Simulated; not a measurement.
# Cl12Zr2Fe2, a composed functional: a self-consistent calculation at fixed positions

Program: an electronic-structure code (development build), plane waves with its own PAW datasets. The cell is a known structure type with other elements put in, then strained and with its atoms displaced. It was generated, and needn't be a real material.

## Input

Lengths are in Å, energies in eV and positions fractional. Keys for the starting density, mixing and convergence are left out.

```yaml
crystal:
  lattice:
    - [3.193275, 5.314869, -0.014809]
    - [-3.048832, 5.231475, 0.109423]
    - [-0.233237, 0.102556, 11.388932]
  atoms:
    - { symbol: Cl, position: [0.340214, 0.96866, 0.627279] }
    - { symbol: Cl, position: [0.692631, 0.327965, 0.637292] }
    - { symbol: Cl, position: [0.970573, 0.675461, 0.637425] }
    - { symbol: Cl, position: [0.686562, 0.991945, 0.875221] }
    - { symbol: Cl, position: [0.966116, 0.365127, 0.8614] }
    - { symbol: Cl, position: [0.341405, 0.680024, 0.862588] }
    - { symbol: Cl, position: [0.666133, 0.02292, 0.368788] }
    - { symbol: Cl, position: [0.32671, 0.640119, 0.37633] }
    - { symbol: Cl, position: [0.02894, 0.325856, 0.376442] }
    - { symbol: Cl, position: [0.312355, 0.020901, 0.131297] }
    - { symbol: Cl, position: [0.015686, 0.663742, 0.134864] }
    - { symbol: Cl, position: [0.659911, 0.310329, 0.11973] }
    - { symbol: Zr, position: [0.648297, 0.669987, 0.754577] }
    - { symbol: Zr, position: [0.32831, 0.307356, 0.247445] }
    - { symbol: Fe, position: [0.999182, 0.007161, 0.745534] }
    - { symbol: Fe, position: [0.995745, 0.025221, 0.247242] }
kpoints:
  mp_grid: { grid: [4, 4, 2], shift: [0.5, 0.0, 0.0] }
magnetization:
  spin_polarized: false
scf:
  occupations: { method: fermi_dirac }
  lower_state_search: "off"
hamiltonian:
  pseudopotentials: { kind: paw }
  xc:
    exchange: { pbe: { weight: 1.0, kappa: 0.947, mu: 0.2463 } }
    correlation: lyp
basis:
  ecutwfc: 420
```

## Result

- Free energy: -30459.0673 eV per cell, -1903.6917 eV per atom (its zero depends on the PAW datasets)
- Energy extrapolated to zero smearing: -30459.0386 eV per cell
- Valence electrons: 140
- k-points at the start of the run: 16
- Spin: not polarised

Electrons near each atom are the smooth valence density's integral over a sphere (radii in Å: Cl 1.28, Zr 1.40, Fe 1.40). The spheres may overlap, only waves up to 11 Å⁻¹ are summed, and the values aren't ionic charges.

| Atom | Electrons |
|---|---|
| Cl 1 | 6.31 |
| Cl 2 | 6.32 |
| Cl 3 | 6.28 |
| Cl 4 | 6.24 |
| Cl 5 | 6.35 |
| Cl 6 | 6.36 |
| Cl 7 | 6.29 |
| Cl 8 | 6.23 |
| Cl 9 | 6.29 |
| Cl 10 | 6.35 |
| Cl 11 | 6.27 |
| Cl 12 | 6.26 |
| Zr 13 | 10.41 |
| Zr 14 | 10.27 |
| Fe 15 | 15.45 |
| Fe 16 | 15.32 |

Long-wave Fourier components of the smooth valence density, as its integral over the cell times exp(-iG·r), in electrons:

| h k l | d, Å | Re | Im |
|---|---|---|---|
| 0 0 1 | 11.380 | 0.10 | 1.08 |
| 0 0 2 | 5.690 | -52.0 | -1.00 |
| 1 0 0 | 5.434 | 19.8 | 0.88 |
| 0 1 0 | 5.304 | 20.1 | -3.62 |
| 1 1 0 | 5.271 | 19.0 | -2.64 |
| 1 0 -1 | 4.953 | 17.6 | 1.99 |
| 0 1 1 | 4.891 | -20.1 | -1.90 |
| 1 0 1 | 4.855 | -18.7 | 0.54 |
| 1 1 1 | 4.818 | 17.1 | 3.48 |
| 1 1 -1 | 4.749 | -16.5 | -2.22 |
| 0 1 -1 | 4.728 | 20.1 | 1.67 |
| 1 0 -2 | 3.981 | -18.2 | 2.07 |
| 0 1 2 | 3.968 | -19.0 | -0.67 |
| 1 1 2 | 3.904 | -18.0 | 2.08 |

This state isn't known to be the ground state.
